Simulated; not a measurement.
# Au3In3La3, r2SCAN: a self-consistent calculation at fixed positions

Program: an electronic-structure code (development build), plane waves with its own PAW datasets. The cell is a crystal's, with a point defect. It was generated, and needn't be a real material.

## Input

Lengths are in Å, energies in eV and positions fractional. Keys for the starting density, mixing and convergence are left out.

```yaml
crystal:
  lattice:
    - [7.531945, -0.020469, 0.002986]
    - [-3.783699, 6.8068, 0.044477]
    - [0.001668, 0.029642, 4.295464]
  atoms:
    - { symbol: Au, position: [0.996403, 0.995813, 0.49549] }
    - { symbol: In, position: [0.249834, 0.998102, 0.997592] }
    - { symbol: La, position: [0.753104, 0.751773, 0.997373] }
    - { symbol: In, position: [0.011253, 0.254526, 0.000827] }
    - { symbol: Au, position: [0.331653, 0.668664, 0.004536] }
    - { symbol: Au, position: [0.665973, 0.331609, 0.985155] }
    - { symbol: La, position: [0.584732, 0.999394, 0.502168] }
    - { symbol: La, position: [0.415832, 0.414636, 0.499857] }
    - { symbol: In, position: [0.000601, 0.590299, 0.499991] }
kpoints:
  mp_grid: { grid: [3, 3, 4], shift: [0.0, 0.5, 0.5] }
magnetization:
  spin_polarized: false
scf:
  occupations: { method: fermi_dirac }
  lower_state_search: "off"
hamiltonian:
  pseudopotentials: { kind: paw }
  xc: r2scan
basis:
  ecutwfc: 500
```

## Result

- Free energy: -75125.5937 eV per cell, -8347.2882 eV per atom (its zero depends on the PAW datasets)
- Energy extrapolated to zero smearing: -75125.5077 eV per cell
- Valence electrons: 129
- k-points at the start of the run: 18
- Spin: not polarised

Electrons near each atom are the smooth valence density's integral over a sphere (radii in Å: Au 1.40, In 1.40, La 1.40). The spheres may overlap, only waves up to 11 Å⁻¹ are summed, and the values aren't ionic charges.

| Atom | Electrons |
|---|---|
| Au 1 | 18.07 |
| In 2 | 11.54 |
| La 3 | 8.42 |
| In 4 | 11.51 |
| Au 5 | 17.97 |
| Au 6 | 17.96 |
| La 7 | 8.23 |
| La 8 | 8.24 |
| In 9 | 11.37 |

Long-wave Fourier components of the smooth valence density, as its integral over the cell times exp(-iG·r), in electrons:

| h k l | d, Å | Re | Im |
|---|---|---|---|
| 0 1 0 | 6.796 | 3.14 | -0.36 |
| 1 -1 0 | 6.603 | 0.17 | -2.00 |
| 1 0 0 | 6.573 | 8.16 | -3.31 |
| 0 0 1 | 4.295 | 18.3 | 0.83 |
| 1 -2 0 | 3.892 | 27.2 | -0.76 |
| 1 1 0 | 3.873 | 25.9 | -4.38 |
| 2 -1 0 | 3.766 | 24.1 | 2.95 |
| 0 1 1 | 3.653 | -10.3 | -6.39 |
| 1 -1 -1 | 3.610 | -16.7 | 2.81 |
| 0 1 -1 | 3.609 | -12.8 | -5.20 |
| 1 0 1 | 3.608 | -19.3 | -5.49 |
| 1 -1 1 | 3.591 | -13.6 | 1.21 |
| 1 0 -1 | 3.584 | -16.5 | -3.63 |
| 0 2 0 | 3.398 | 5.27 | -1.82 |

This state isn't known to be the ground state.
